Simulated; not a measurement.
# La3Ge4Cu4, r2SCAN with spin-orbit coupling: a self-consistent calculation at fixed positions

Program: an electronic-structure code (development build), plane waves with its own PAW datasets. The cell is a known structure type with other elements put in, at an estimated volume. It was generated, and needn't be a real material.

## Input

Lengths are in Å, energies in eV and positions fractional. Keys for the starting density, mixing and convergence are left out.

```yaml
crystal:
  lattice:
    - [0.0, 0.0, 4.324948]
    - [0.0, -6.836304, 0.0]
    - [7.177512, 3.418152, -2.162474]
  atoms:
    - { symbol: La, position: [0.1309, 0.1309, 0.2618] }
    - { symbol: La, position: [0.8691, 0.8691, 0.7382] }
    - { symbol: La, position: [0.0, 0.5, 0.0] }
    - { symbol: Ge, position: [0.2158, 0.7158, 0.4316] }
    - { symbol: Ge, position: [0.7842, 0.2842, 0.5684] }
    - { symbol: Cu, position: [0.3294, 0.1424, 0.6588] }
    - { symbol: Cu, position: [0.6706, 0.8576, 0.3412] }
    - { symbol: Cu, position: [0.3294, 0.5164, 0.6588] }
    - { symbol: Cu, position: [0.6706, 0.4836, 0.3412] }
    - { symbol: Ge, position: [0.5, 0.807, 0.0] }
    - { symbol: Ge, position: [0.5, 0.193, 0.0] }
kpoints:
  mp_grid: { grid: [4, 3, 3], shift: [0.0, 0.0, 0.0] }
magnetization:
  noncollinear: true
  spin_orbit: true
scf:
  occupations: { method: fermi_dirac }
hamiltonian:
  pseudopotentials: { kind: paw_fr }
  xc: r2scan
basis:
  ecutwfc: 500
```

## Result

- Free energy: -62477.7286 eV per cell, -5679.7935 eV per atom (its zero depends on the PAW datasets)
- Energy extrapolated to zero smearing: -62477.6699 eV per cell
- Valence electrons: 165
- k-points at the start of the run: 36 (the crystal's symmetry wasn't imposed)
- Spin: spinor wavefunctions, with every site's spin moment under 0.01 μB

Electrons near each atom are the smooth valence density's integral over a sphere (radii in Å: La 1.40, Ge 1.40, Cu 1.40). The spheres may overlap, only waves up to 11 Å⁻¹ are summed, and the values aren't ionic charges.

| Atom | Electrons |
|---|---|
| La 1 | 8.30 |
| La 2 | 8.30 |
| La 3 | 8.20 |
| Ge 4 | 13.14 |
| Ge 5 | 13.14 |
| Cu 6 | 18.63 |
| Cu 7 | 18.63 |
| Cu 8 | 18.63 |
| Cu 9 | 18.63 |
| Ge 10 | 13.19 |
| Ge 11 | 13.19 |

Long-wave Fourier components of the smooth valence density, as its integral over the cell times exp(-iG·r), in electrons:

| h k l | d, Å | Re | Im |
|---|---|---|---|
| 0 0 1 | 7.178 | -29.1 | 0.00 |
| 0 1 0 | 6.172 | -6.54 | 0.00 |
| 0 1 -1 | 6.172 | -6.54 | 0.00 |
| 1 0 0 | 4.141 | -34.6 | 0.00 |
| 1 0 -1 | 4.141 | -34.6 | 0.00 |
| 0 1 1 | 3.920 | 31.0 | 0.00 |
| 0 1 -2 | 3.920 | 31.0 | 0.00 |
| 1 1 -1 | 3.655 | 0.56 | 0.00 |
| 1 -1 0 | 3.655 | 0.56 | 0.00 |
| 0 0 2 | 3.589 | 4.36 | 0.00 |
| 0 2 -1 | 3.418 | -23.6 | 0.00 |
| 1 1 0 | 3.257 | -6.46 | 0.00 |
| 1 1 -2 | 3.257 | -6.46 | 0.00 |
| 1 -1 1 | 3.257 | -6.46 | 0.00 |

This state isn't known to be the ground state.
